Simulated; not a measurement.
# SnScPd2, PBE: a self-consistent calculation at fixed positions

Program: an electronic-structure code (development build), plane waves with its own PAW datasets. The cell is disordered. It was generated, and needn't be a real material.

## Input

Lengths are in Å, energies in eV and positions fractional. Keys for the starting density, mixing and convergence are left out.

```yaml
crystal:
  lattice:
    - [4.240222, -0.242912, 0.143911]
    - [-0.158324, 3.856714, 0.475695]
    - [-0.573993, -0.390958, 4.683492]
  atoms:
    - { symbol: Sn, position: [0.820428, 0.979697, 0.677743] }
    - { symbol: Sc, position: [0.259016, 0.888351, 0.148197] }
    - { symbol: Pd, position: [0.713409, 0.437674, 0.043117] }
    - { symbol: Pd, position: [0.33825, 0.37332, 0.577016] }
kpoints:
  mp_grid: { grid: [4, 5, 4], shift: [0.5, 0.0, 0.5] }
magnetization:
  spin_polarized: false
scf:
  occupations: { method: fermi_dirac }
  lower_state_search: "off"
hamiltonian:
  pseudopotentials: { kind: paw }
  xc: pbe
basis:
  ecutwfc: 420
```

## Result

- Free energy: -22107.6762 eV per cell, -5526.9190 eV per atom (its zero depends on the PAW datasets)
- Energy extrapolated to zero smearing: -22107.6290 eV per cell
- Valence electrons: 61
- k-points at the start of the run: 40
- Spin: not polarised

Electrons near each atom are the smooth valence density's integral over a sphere (radii in Å: Sn 1.40, Sc 1.40, Pd 1.40). The spheres may overlap, only waves up to 11 Å⁻¹ are summed, and the values aren't ionic charges.

| Atom | Electrons |
|---|---|
| Sn 1 | 12.41 |
| Sc 2 | 9.52 |
| Pd 3 | 17.39 |
| Pd 4 | 17.36 |

Long-wave Fourier components of the smooth valence density, as the integral over the cell of the density times exp(-iG·r), in electrons:

| h k l | d, Å | Re | Im |
|---|---|---|---|
| 0 0 1 | 4.715 | 1.42 | 5.98 |
| 1 0 0 | 4.218 | -6.83 | 3.16 |
| 0 1 0 | 3.870 | -6.79 | -8.96 |
| 1 0 -1 | 3.275 | 5.54 | 12.1 |
| 0 1 1 | 3.046 | 1.15 | 7.69 |
| 1 0 1 | 3.027 | -2.88 | 14.2 |
| 1 -1 0 | 2.988 | 9.61 | -6.65 |
| 0 1 -1 | 2.939 | -8.71 | 2.53 |
| 1 1 0 | 2.732 | 9.42 | 4.17 |
| 1 -1 -1 | 2.626 | -2.09 | -28.5 |
| 1 -1 1 | 2.433 | -24.8 | -4.76 |
| 1 1 -1 | 2.390 | 23.2 | -17.3 |
| 0 0 2 | 2.358 | 7.76 | -22.1 |
| 1 1 1 | 2.338 | -6.67 | -22.9 |

This state isn't known to be the ground state.
